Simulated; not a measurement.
# F8Li4Cs4, a composed functional: a self-consistent calculation at fixed positions

Program: an electronic-structure code (development build), plane waves with its own PAW datasets. The cell is strained, with displaced atoms. It was generated, and needn't be a real material.

## Input

Lengths are in Å, energies in eV and positions fractional. Keys for the starting density, mixing and convergence are left out.

```yaml
crystal:
  lattice:
    - [6.039143, -0.000734, -0.024254]
    - [3.020282, -5.840423, -0.004973]
    - [0.149209, 0.010039, -8.220247]
  atoms:
    - { symbol: F, position: [0.67055, 0.676932, 0.749852] }
    - { symbol: F, position: [0.293678, 0.365355, 0.236503] }
    - { symbol: Li, position: [0.475802, 0.575471, 0.62538] }
    - { symbol: Li, position: [0.971048, 0.566475, 0.859411] }
    - { symbol: Li, position: [0.55761, 0.414288, 0.373363] }
    - { symbol: Li, position: [0.04078, 0.421188, 0.136749] }
    - { symbol: Cs, position: [0.645376, 0.202402, 0.919845] }
    - { symbol: Cs, position: [0.1481, 0.180341, 0.566012] }
    - { symbol: Cs, position: [0.33274, 0.827187, 0.073452] }
    - { symbol: Cs, position: [0.845064, 0.844933, 0.415847] }
    - { symbol: F, position: [0.16169, 0.700508, 0.761483] }
    - { symbol: F, position: [0.841488, 0.307751, 0.24934] }
    - { symbol: F, position: [0.616646, 0.274403, 0.571229] }
    - { symbol: F, position: [0.109321, 0.288409, 0.917807] }
    - { symbol: F, position: [0.402067, 0.713477, 0.426225] }
    - { symbol: F, position: [0.892279, 0.710006, 0.07795] }
kpoints:
  mp_grid: { grid: [4, 3, 3], shift: [0.5, 0.0, 0.0] }
magnetization:
  spin_polarized: false
scf:
  occupations: { method: fermi_dirac }
  lower_state_search: "off"
hamiltonian:
  pseudopotentials: { kind: paw }
  xc: { exchange: { slater: 0.74, pbe: 0.26 }, correlation: lyp }
basis:
  ecutwfc: 420
```

## Result

- Free energy: -29144.7527 eV per cell, -1821.5470 eV per atom (its zero depends on the PAW datasets)
- Energy extrapolated to zero smearing: -29144.7527 eV per cell
- Valence electrons: 104
- k-points at the start of the run: 18
- Spin: not polarised

Electrons near each atom are the smooth valence density's integral over a sphere (radii in Å: F 0.96, Li 1.40, Cs 1.40). The spheres may overlap, only waves up to 11 Å⁻¹ are summed, and the values aren't ionic charges.

| Atom | Electrons |
|---|---|
| F 1 | 6.65 |
| F 2 | 6.67 |
| Li 3 | 4.09 |
| Li 4 | 4.45 |
| Li 5 | 4.25 |
| Li 6 | 5.08 |
| Cs 7 | 6.66 |
| Cs 8 | 6.66 |
| Cs 9 | 6.66 |
| Cs 10 | 6.66 |
| F 11 | 6.64 |
| F 12 | 6.66 |
| F 13 | 6.69 |
| F 14 | 6.69 |
| F 15 | 6.68 |
| F 16 | 6.67 |

Long-wave Fourier components of the smooth valence density, as its integral over the cell times exp(-iG·r), in electrons:

| h k l | d, Å | Re | Im |
|---|---|---|---|
| 0 0 1 | 8.220 | 0.50 | -0.39 |
| 0 1 0 | 5.840 | -15.2 | -0.20 |
| 1 1 0 | 5.364 | 1.91 | -0.56 |
| 1 0 0 | 5.363 | 2.53 | -0.10 |
| 0 1 -1 | 4.766 | 3.35 | -0.32 |
| 0 1 1 | 4.755 | -7.42 | 1.42 |
| 1 0 1 | 4.535 | 12.4 | -3.96 |
| 1 1 1 | 4.531 | -13.6 | 1.12 |
| 1 1 -1 | 4.455 | -15.5 | 0.94 |
| 1 0 -1 | 4.449 | 13.9 | -0.50 |
| 0 0 2 | 4.110 | -0.38 | 0.93 |
| 0 1 -2 | 3.365 | 12.2 | -1.86 |
| 0 1 2 | 3.357 | 11.4 | -1.33 |
| 1 0 2 | 3.295 | -2.59 | 0.38 |

This state isn't known to be the ground state.
